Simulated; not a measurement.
# Y2C2I2, RPBE: a self-consistent calculation at fixed positions

Program: an electronic-structure code (development build), plane waves with its own PAW datasets. The cell is strained, with displaced atoms. It was generated, and needn't be a real material.

## Input

Lengths are in Å, energies in eV and positions fractional. Keys for the starting density, mixing and convergence are left out.

```yaml
crystal:
  lattice:
    - [0.008563, 3.838896, 0.031664]
    - [3.565184, -1.911503, -0.044569]
    - [0.621945, -0.083965, -10.448648]
  atoms:
    - { symbol: "Y", position: [0.122526, 0.285257, 0.86834] }
    - { symbol: "Y", position: [0.82954, 0.672296, 0.138833] }
    - { symbol: C, position: [0.438142, 0.861719, 0.973109] }
    - { symbol: C, position: [0.590717, 0.148113, 0.034029] }
    - { symbol: I, position: [0.196634, 0.372807, 0.339538] }
    - { symbol: I, position: [0.826088, 0.659492, 0.664663] }
kpoints:
  mp_grid: { grid: [5, 5, 2], shift: [0.5, 0.0, 0.5] }
magnetization:
  spin_polarized: false
scf:
  occupations: { method: fermi_dirac }
  lower_state_search: "off"
hamiltonian:
  pseudopotentials: { kind: paw }
  xc: rpbe
basis:
  ecutwfc: 420
```

## Result

- Free energy: -23264.0431 eV per cell, -3877.3405 eV per atom (its zero depends on the PAW datasets)
- Energy extrapolated to zero smearing: -23264.0106 eV per cell
- Valence electrons: 64
- k-points at the start of the run: 25
- Spin: not polarised

Electrons near each atom are the smooth valence density's integral over a sphere (radii in Å: Y 1.40, C 1.06, I 1.40). The spheres may overlap, only waves up to 11 Å⁻¹ are summed, and the values aren't ionic charges.

| Atom | Electrons |
|---|---|
| Y 1 | 8.92 |
| Y 2 | 9.00 |
| C 3 | 4.41 |
| C 4 | 4.45 |
| I 5 | 15.19 |
| I 6 | 15.17 |

Long-wave Fourier components of the smooth valence density, as its integral over the cell times exp(-iG·r), in electrons:

| h k l | d, Å | Re | Im |
|---|---|---|---|
| 0 0 1 | 10.442 | 4.05 | -0.25 |
| 0 0 2 | 5.221 | -8.53 | 0.14 |
| 0 1 0 | 3.561 | -15.3 | 0.80 |
| 0 0 3 | 3.481 | 17.3 | -0.53 |
| 0 1 1 | 3.442 | 0.17 | 1.42 |
| 1 0 0 | 3.387 | 11.2 | 0.90 |
| 1 -1 0 | 3.371 | 12.0 | 0.72 |
| 0 1 -1 | 3.303 | 14.9 | -3.66 |
| 1 -1 -1 | 3.253 | -14.5 | -0.32 |
| 1 0 1 | 3.238 | -14.0 | 3.74 |
| 1 0 -1 | 3.205 | 5.22 | -0.75 |
| 1 -1 1 | 3.166 | 2.63 | 0.60 |
| 0 1 2 | 3.039 | 31.3 | -1.73 |
| 1 -1 -2 | 2.894 | 15.7 | 1.16 |

This state isn't known to be the ground state.
